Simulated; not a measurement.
# Bi2Pb5Tl2S6, r2SCAN: a self-consistent calculation at fixed positions

Program: an electronic-structure code (development build), plane waves with its own PAW datasets. The cell is a known structure type with other elements put in, at an estimated volume. It was generated, and needn't be a real material.

## Input

Lengths are in Å, energies in eV and positions fractional. Keys for the starting density, mixing and convergence are left out.

```yaml
crystal:
  lattice:
    - [4.201425, 0.0, 0.0]
    - [-2.100713, 3.638541, 0.0]
    - [0.0, 0.0, 27.04477]
  atoms:
    - { symbol: Bi, position: [0.0, 0.0, 0.12157] }
    - { symbol: Bi, position: [0.0, 0.0, 0.87843] }
    - { symbol: Pb, position: [0.33333, 0.66667, 0.75138] }
    - { symbol: Pb, position: [0.66667, 0.33333, 0.24862] }
    - { symbol: Pb, position: [0.33333, 0.66667, 0.37407] }
    - { symbol: Pb, position: [0.66667, 0.33333, 0.62593] }
    - { symbol: Pb, position: [0.0, 0.0, 0.5] }
    - { symbol: Tl, position: [0.33333, 0.66667, 0.94407] }
    - { symbol: Tl, position: [0.66667, 0.33333, 0.05593] }
    - { symbol: S, position: [0.33333, 0.66667, 0.18609] }
    - { symbol: S, position: [0.66667, 0.33333, 0.81391] }
    - { symbol: S, position: [0.0, 0.0, 0.3115] }
    - { symbol: S, position: [0.0, 0.0, 0.6885] }
    - { symbol: S, position: [0.33333, 0.66667, 0.56288] }
    - { symbol: S, position: [0.66667, 0.33333, 0.43712] }
kpoints:
  mp_grid: { grid: [5, 5, 1], shift: [0.0, 0.0, 0.5] }
magnetization:
  spin_polarized: false
scf:
  occupations: { method: fermi_dirac }
  lower_state_search: "off"
hamiltonian:
  pseudopotentials: { kind: paw }
  xc: r2scan
basis:
  ecutwfc: 500
```

## Result

- Free energy: -112782.8138 eV per cell, -7518.8543 eV per atom (its zero depends on the PAW datasets)
- Energy extrapolated to zero smearing: -112782.6827 eV per cell
- Valence electrons: 162
- k-points at the start of the run: 5
- Spin: not polarised

Electrons near each atom are the smooth valence density's integral over a sphere (radii in Å: Bi 1.40, Pb 1.40, Tl 1.40, S 1.32). The spheres may overlap, only waves up to 11 Å⁻¹ are summed, and the values aren't ionic charges.

| Atom | Electrons |
|---|---|
| Bi 1 | 12.74 |
| Bi 2 | 12.74 |
| Pb 3 | 11.86 |
| Pb 4 | 11.86 |
| Pb 5 | 11.85 |
| Pb 6 | 11.85 |
| Pb 7 | 11.85 |
| Tl 8 | 11.29 |
| Tl 9 | 11.29 |
| S 10 | 5.23 |
| S 11 | 5.23 |
| S 12 | 5.27 |
| S 13 | 5.27 |
| S 14 | 5.27 |
| S 15 | 5.27 |

Long-wave Fourier components of the smooth valence density, as its integral over the cell times exp(-iG·r), in electrons:

| h k l | d, Å | Re | Im |
|---|---|---|---|
| 0 0 1 | 27.045 | 1.73 | 0.00 |
| 0 0 2 | 13.522 | -1.55 | 0.00 |
| 0 0 3 | 9.015 | -5.64 | 0.00 |
| 0 0 4 | 6.761 | -10.1 | 0.00 |
| 0 0 5 | 5.409 | -13.9 | 0.00 |
| 0 0 6 | 4.508 | -16.1 | 0.00 |
| 0 0 7 | 3.864 | -18.1 | 0.00 |
| 1 0 0 | 3.639 | 1.70 | 0.00 |
| 0 1 0 | 3.639 | 1.70 | 0.00 |
| 1 -1 0 | 3.639 | 1.70 | 0.00 |
| 1 0 1 | 3.606 | 8.43 | 0.00 |
| 1 0 -1 | 3.606 | -3.77 | 0.00 |
| 0 1 1 | 3.606 | -3.77 | 0.00 |
| 0 1 -1 | 3.606 | 8.43 | 0.00 |

This state isn't known to be the ground state.
